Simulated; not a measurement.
# V2Cl4, r2SCAN +U: a self-consistent calculation at fixed positions

Program: an electronic-structure code (development build), plane waves with its own PAW datasets. The cell is a known structure type with other elements put in, at an estimated volume. It was generated, and needn't be a real material.

## Input

Lengths are in Å, energies in eV and positions fractional. Keys for the starting density, mixing and convergence are left out.

```yaml
crystal:
  lattice:
    - [5.82384598, 0.0, 0.0]
    - [0.0, 5.82384598, 0.0]
    - [0.0, 0.0, 3.82831492]
  atoms:
    - { symbol: V, position: [0.0, 0.0, 0.0], spin: 3.0 }
    - { symbol: V, position: [0.5, 0.5, 0.5], spin: 3.0 }
    - { symbol: Cl, position: [0.304, 0.304, 0.0] }
    - { symbol: Cl, position: [0.696, 0.696, 0.0] }
    - { symbol: Cl, position: [0.804, 0.196, 0.5] }
    - { symbol: Cl, position: [0.196, 0.804, 0.5] }
kpoints:
  mp_grid: { grid: [3, 3, 5], shift: [0.5, 0.5, 0.5] }
magnetization:
  spin_polarized: true
scf:
  occupations: { method: fermi_dirac, width: 0.0163 }
hamiltonian:
  pseudopotentials: { kind: paw }
  xc: r2scan
  hubbard:
    projectors: all-electron-ortho-atomic
    sites: [{ species: V, l: d, u_eff: 6.2 }]
basis:
  ecutwfc: 500
```

## Result

- Free energy: -10174.9215 eV per cell, -1695.8203 eV per atom (its zero depends on the PAW datasets)
- Energy extrapolated to zero smearing: -10174.9215 eV per cell
- Valence electrons: 54
- k-points at the start of the run: 9
- Spin: collinear
- Total spin moment of the cell: about 6.0 μB

Electrons near each atom are the smooth valence density's integral over a sphere (radii in Å: V 1.40, Cl 1.28). The spheres may overlap, only waves up to 11 Å⁻¹ are summed, and the values aren't ionic charges. The spin moments are the program's own, from other spheres that don't overlap.

| Atom | Electrons | Spin moment, μB |
|---|---|---|
| V 1 | 11.80 | 2.56 |
| V 2 | 11.80 | 2.56 |
| Cl 3 | 6.35 | -0.01 |
| Cl 4 | 6.35 | -0.01 |
| Cl 5 | 6.35 | -0.01 |
| Cl 6 | 6.35 | -0.01 |

Long-wave Fourier components of the smooth valence density, as the integral over the cell of the density times exp(-iG·r), in electrons:

| h k l | d, Å | Re | Im |
|---|---|---|---|
| 1 1 0 | 4.118 | 21.7 | 0.00 |
| 1 -1 0 | 4.118 | 21.7 | 0.00 |
| 0 1 1 | 3.199 | 12.1 | 0.00 |
| 0 1 -1 | 3.199 | 12.1 | 0.00 |
| 1 0 1 | 3.199 | 12.1 | 0.00 |
| 1 0 -1 | 3.199 | 12.1 | 0.00 |
| 0 2 0 | 2.912 | 5.86 | 0.00 |
| 2 0 0 | 2.912 | 5.86 | 0.00 |
| 1 1 1 | 2.804 | -11.3 | 0.00 |
| 1 1 -1 | 2.804 | -11.3 | 0.00 |
| 1 -1 1 | 2.804 | 11.3 | 0.00 |
| 1 -1 -1 | 2.804 | 11.3 | 0.00 |
| 1 2 0 | 2.604 | 6.66 | 0.00 |
| 1 -2 0 | 2.604 | -6.66 | 0.00 |

This state isn't known to be the ground state.
